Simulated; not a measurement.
# CaHfO3, r2SCAN with spin-orbit coupling: a self-consistent calculation at fixed positions

Program: an electronic-structure code (development build), plane waves with its own PAW datasets. The cell is a known structure type with other elements put in, then strained and with its atoms displaced. It was generated, and needn't be a real material.

## Input

Lengths are in Å, energies in eV and positions fractional. Keys for the starting density, mixing and convergence are left out.

```yaml
crystal:
  lattice:
    - [3.928539, 0.07991, -0.076054]
    - [0.07991, 3.961161, 0.091057]
    - [-0.076054, 0.091057, 4.006484]
  atoms:
    - { symbol: Ca, position: [0.049, 0.996646, 0.036548] }
    - { symbol: Hf, position: [0.513239, 0.450959, 0.449295] }
    - { symbol: O, position: [0.505194, 0.548983, 0.994946] }
    - { symbol: O, position: [0.96957, 0.470682, 0.540968] }
    - { symbol: O, position: [0.528779, 0.992168, 0.463461] }
kpoints:
  mp_grid: { grid: [5, 5, 5], shift: [0.0, 0.0, 0.0] }
magnetization:
  noncollinear: true
  spin_orbit: true
scf:
  occupations: { method: cold, width: 0.0561 }
hamiltonian:
  pseudopotentials: { kind: paw_fr }
  xc: r2scan
basis:
  ecutwfc: 500
```

## Result

- Free energy: -19242.1714 eV per cell, -3848.4343 eV per atom (its zero depends on the PAW datasets)
- Energy extrapolated to zero smearing: -19242.1714 eV per cell
- Valence electrons: 54
- k-points at the start of the run: 63
- Spin: spinor wavefunctions, with every site's spin moment under 0.01 μB

Electrons near each atom are the smooth valence density's integral over a sphere (radii in Å: Ca 1.40, Hf 1.40, O 0.95). The spheres may overlap, only waves up to 11 Å⁻¹ are summed, and the values aren't ionic charges.

| Atom | Electrons |
|---|---|
| Ca 1 | 8.35 |
| Hf 2 | 25.56 |
| O 3 | 5.87 |
| O 4 | 5.89 |
| O 5 | 5.92 |

Long-wave Fourier components of the smooth valence density, as the integral over the cell of the density times exp(-iG·r), in electrons:

| h k l | d, Å | Re | Im |
|---|---|---|---|
| 0 0 1 | 4.001 | -17.6 | -7.61 |
| 0 1 0 | 3.955 | -17.3 | -5.08 |
| 1 0 0 | 3.924 | -18.8 | 1.72 |
| 0 1 1 | 2.881 | 14.9 | 8.53 |
| 1 0 -1 | 2.859 | 16.5 | -10.5 |
| 1 1 0 | 2.846 | 17.2 | -0.28 |
| 0 1 -1 | 2.749 | 17.0 | 5.23 |
| 1 0 1 | 2.747 | 16.1 | 1.71 |
| 1 -1 0 | 2.729 | 15.6 | -5.78 |
| 1 1 1 | 2.324 | 2.46 | -9.91 |
| 1 -1 -1 | 2.320 | 3.96 | 9.15 |
| 1 1 -1 | 2.314 | 0.01 | 0.62 |
| 1 -1 1 | 2.194 | 0.06 | -0.98 |
| 0 0 2 | 2.001 | 21.6 | 5.73 |

This state isn't known to be the ground state.
